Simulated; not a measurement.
# Ta2O5, PBE with spin-orbit coupling: a self-consistent calculation at fixed positions

Program: an electronic-structure code (development build), plane waves with its own PAW datasets. The cell is strained, with displaced atoms. It was generated, and needn't be a real material.

## Input

Lengths are in Å, energies in eV and positions fractional. Keys for the starting density, mixing and convergence are left out.

```yaml
crystal:
  lattice:
    - [2.58357205, 2.29379346, 0.02740311]
    - [2.54053727, -2.24594061, -0.03248556]
    - [1.79825853, -0.05412486, -5.42089302]
  atoms:
    - { symbol: Ta, position: [0.23973341, 0.18708724, 0.71876415] }
    - { symbol: Ta, position: [0.77710216, 0.75585494, 0.27872498] }
    - { symbol: O, position: [0.3466806, 0.00823958, 0.07588101] }
    - { symbol: O, position: [0.99688674, 0.66735852, 0.90989189] }
    - { symbol: O, position: [0.77107977, 0.37235488, 0.69137952] }
    - { symbol: O, position: [0.58409365, 0.24972331, 0.33446906] }
    - { symbol: O, position: [0.17036934, 0.84557474, 0.48926481] }
kpoints:
  mp_grid: { grid: [5, 6, 4], shift: [0.5, 0.0, 0.5] }
magnetization:
  noncollinear: true
  spin_orbit: true
scf:
  occupations: { method: fermi_dirac }
hamiltonian:
  pseudopotentials: { kind: paw_fr }
  xc: pbe
basis:
  ecutwfc: 420
```

## Result

- Free energy: -22746.6932 eV per cell, -3249.5276 eV per atom (its zero depends on the PAW datasets)
- Energy extrapolated to zero smearing: -22746.6927 eV per cell
- Valence electrons: 56
- k-points at the start of the run: 60
- Spin: spinor wavefunctions, with every site's spin moment under 0.01 μB

Electrons near each atom are the smooth valence density's integral over a sphere (radii in Å: Ta 1.40, O 0.95). The spheres may overlap, only waves up to 11 Å⁻¹ are summed, and the values aren't ionic charges.

| Atom | Electrons |
|---|---|
| Ta 1 | 12.53 |
| Ta 2 | 12.15 |
| O 3 | 5.79 |
| O 4 | 5.81 |
| O 5 | 6.09 |
| O 6 | 6.07 |
| O 7 | 5.90 |

Long-wave Fourier components of the smooth valence density, as its integral over the cell times exp(-iG·r), in electrons:

| h k l | d, Å | Re | Im |
|---|---|---|---|
| 0 0 1 | 5.418 | -4.37 | 0.45 |
| 1 0 0 | 3.361 | 2.54 | -1.01 |
| 0 1 0 | 3.275 | 4.75 | 0.19 |
| 1 0 1 | 3.151 | 9.67 | 4.93 |
| 0 1 1 | 3.144 | 10.0 | -1.27 |
| 0 0 2 | 2.709 | -7.38 | 1.61 |
| 1 0 -1 | 2.631 | -6.17 | -8.03 |
| 0 1 -1 | 2.553 | -7.35 | 6.48 |
| 1 1 1 | 2.537 | -2.13 | 0.88 |
| 1 1 0 | 2.430 | -5.23 | -0.99 |
| 0 1 2 | 2.375 | -2.02 | 4.62 |
| 1 0 2 | 2.350 | -2.51 | -6.43 |
| 1 -1 0 | 2.269 | -1.34 | -16.7 |
| 1 1 2 | 2.185 | -4.07 | 1.48 |

This state isn't known to be the ground state.
